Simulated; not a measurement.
# Se8Sr4Ge2, a composed functional: a self-consistent calculation at fixed positions

Program: an electronic-structure code (development build), plane waves with its own PAW datasets. The cell is a slab in vacuum. It was generated, and needn't be a real material.

## Input

Lengths are in Å, energies in eV and positions fractional. Keys for the starting density, mixing and convergence are left out.

```yaml
crystal:
  lattice:
    - [10.274291, 0.0, 0.0]
    - [0.078874, 6.461751, 0.0]
    - [0.0, 0.0, 22.6329046]
  atoms:
    - { symbol: Se, position: [0.458814, 0.020327, 0.4640672] }
    - { symbol: Se, position: [0.565307, 0.271728, 0.6244406] }
    - { symbol: Se, position: [0.082185, 0.020958, 0.45838297] }
    - { symbol: Se, position: [0.95818, 0.259726, 0.61867642] }
    - { symbol: Sr, position: [0.780177, 0.172537, 0.51881582] }
    - { symbol: Sr, position: [0.268287, 0.624743, 0.40756369] }
    - { symbol: Se, position: [0.778559, 0.681032, 0.49287988] }
    - { symbol: Se, position: [0.289101, 0.449875, 0.52506798] }
    - { symbol: Ge, position: [0.738312, 0.738806, 0.37917139] }
    - { symbol: Ge, position: [0.24799, 0.129727, 0.50619776] }
    - { symbol: Se, position: [0.731574, 0.054357, 0.3755594] }
    - { symbol: Se, position: [0.295595, 0.897779, 0.61933255] }
    - { symbol: Sr, position: [0.040218, 0.746768, 0.57443323] }
    - { symbol: Sr, position: [0.536536, 0.676847, 0.58071919] }
kpoints:
  mp_grid: { grid: [2, 3, 1], shift: [0.0, 0.5, 0.0] }
magnetization:
  spin_polarized: false
scf:
  occupations: { method: fermi_dirac }
  lower_state_search: "off"
hamiltonian:
  pseudopotentials: { kind: paw }
  xc: { exchange: r2scan, correlation: pbesol }
efield:
  axis: 3
  dipole_correction: true
basis:
  ecutwfc: 500
```

## Result

- Free energy: -66747.6479 eV per cell, -4767.6891 eV per atom (its zero depends on the PAW datasets)
- Energy extrapolated to zero smearing: -66747.5529 eV per cell
- Valence electrons: 196
- k-points at the start of the run: 4
- Spin: not polarised

Electrons near each atom are the smooth valence density's integral over a sphere (radii in Å: Se 1.40, Sr 1.40, Ge 1.40). The spheres may overlap, only waves up to 11 Å⁻¹ are summed, and the values aren't ionic charges.

| Atom | Electrons |
|---|---|
| Se 1 | 14.97 |
| Se 2 | 14.84 |
| Se 3 | 15.23 |
| Se 4 | 14.84 |
| Sr 5 | 7.97 |
| Sr 6 | 7.91 |
| Se 7 | 15.08 |
| Se 8 | 15.29 |
| Ge 9 | 13.07 |
| Ge 10 | 13.30 |
| Se 11 | 15.31 |
| Se 12 | 14.89 |
| Sr 13 | 7.95 |
| Sr 14 | 8.01 |

Long-wave Fourier components of the smooth valence density, as its integral over the cell times exp(-iG·r), in electrons:

| h k l | d, Å | Re | Im |
|---|---|---|---|
| 0 0 1 | 22.633 | -167 | 11.9 |
| 0 0 2 | 11.316 | 97.5 | -16.5 |
| 1 0 0 | 10.274 | -8.19 | -0.47 |
| 1 0 1 | 9.355 | 23.9 | 4.48 |
| 1 0 -1 | 9.355 | -12.5 | 7.00 |
| 1 0 2 | 7.606 | -24.8 | -16.0 |
| 1 0 -2 | 7.606 | 24.6 | -18.9 |
| 0 0 3 | 7.544 | -23.8 | 11.2 |
| 0 1 0 | 6.462 | 34.2 | -3.75 |
| 0 1 1 | 6.213 | -11.3 | -7.90 |
| 0 1 -1 | 6.213 | -45.4 | 12.4 |
| 1 0 3 | 6.081 | 10.8 | 26.0 |
| 1 0 -3 | 6.081 | -20.7 | 27.0 |
| 0 0 4 | 5.658 | -18.9 | 0.96 |

This state isn't known to be the ground state.
